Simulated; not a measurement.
# Ba2CuWO6, a composed functional: a self-consistent calculation at fixed positions

Program: an electronic-structure code (development build), plane waves with its own PAW datasets. The cell is strained, with displaced atoms. It was generated, and needn't be a real material.

## Input

Lengths are in Å, energies in eV and positions fractional. Keys for the starting density, mixing and convergence are left out.

```yaml
crystal:
  lattice:
    - [-0.001722, 5.587098, 0.00211]
    - [5.580559, -0.001722, -0.006627]
    - [2.794562, 2.791051, -4.341357]
  atoms:
    - { symbol: Ba, position: [0.751973, 0.235225, 0.493789] }
    - { symbol: Ba, position: [0.254531, 0.753784, 0.49409] }
    - { symbol: Cu, position: [0.012673, 0.985715, 0.978966] }
    - { symbol: W, position: [0.493334, 0.496575, 0.011351] }
    - { symbol: O, position: [0.23434, 0.257955, 0.031423] }
    - { symbol: O, position: [0.256939, 0.767777, 0.023826] }
    - { symbol: O, position: [0.769271, 0.743338, 0.993545] }
    - { symbol: O, position: [0.740674, 0.240086, 0.007229] }
    - { symbol: O, position: [0.302749, 0.300708, 0.414879] }
    - { symbol: O, position: [0.722038, 0.711651, 0.555425] }
kpoints:
  mp_grid: { grid: [2, 2, 3], shift: [0, 0, 0] }
magnetization:
  spin_polarized: false
scf:
  occupations: { method: gaussian, width: 0.0216 }
hamiltonian:
  pseudopotentials: { kind: paw }
  xc:
    exchange: pbe
    correlation: pbe
    exx: [{ coeff: 0.242, omega: 0.869 }, { coeff: 0.105 }]
basis:
  ecutwfc: 420
```

## Result

The hybrid ran on the mesh above. Its free energy and density were then corrected to a 4×4×4 mesh, by adding the change that a PBE run showed between the two meshes.

- Free energy: -32325.1065 eV per cell, -3232.5107 eV per atom (its zero depends on the PAW datasets)
- Valence electrons: 89
- k-points at the start of the run: 8
- Spin: not polarised

Electrons near each atom are the smooth valence density's integral over a sphere (radii in Å: Ba 1.40, Cu 1.40, W 1.40, O 0.95). The spheres may overlap, only waves up to 11 Å⁻¹ are summed, and the values aren't ionic charges.

| Atom | Electrons |
|---|---|
| Ba 1 | 7.39 |
| Ba 2 | 7.39 |
| Cu 3 | 19.01 |
| W 4 | 13.54 |
| O 5 | 5.75 |
| O 6 | 5.75 |
| O 7 | 5.75 |
| O 8 | 5.71 |
| O 9 | 5.88 |
| O 10 | 5.72 |

Long-wave Fourier components of the smooth valence density, as its integral over the cell times exp(-iG·r), in electrons:

| h k l | d, Å | Re | Im |
|---|---|---|---|
| 1 0 0 | 4.699 | 4.34 | -1.43 |
| 0 1 1 | 4.699 | 3.41 | 3.90 |
| 1 0 1 | 4.696 | 3.40 | 1.21 |
| 0 1 0 | 4.689 | 4.67 | 1.48 |
| 0 0 1 | 4.339 | 26.0 | -1.73 |
| 1 -1 0 | 3.950 | 24.7 | -2.77 |
| 1 1 1 | 3.947 | 24.7 | 1.24 |
| 1 -1 -1 | 2.924 | 18.6 | -3.70 |
| 1 1 2 | 2.921 | 18.5 | 3.03 |
| 1 1 0 | 2.918 | 19.9 | 1.57 |
| 1 -1 1 | 2.918 | 19.6 | -1.61 |
| 2 0 1 | 2.793 | 18.1 | 0.73 |
| 0 2 1 | 2.790 | 17.6 | 6.88 |
| 0 1 2 | 2.571 | 10.9 | 6.14 |

This state isn't known to be the ground state.
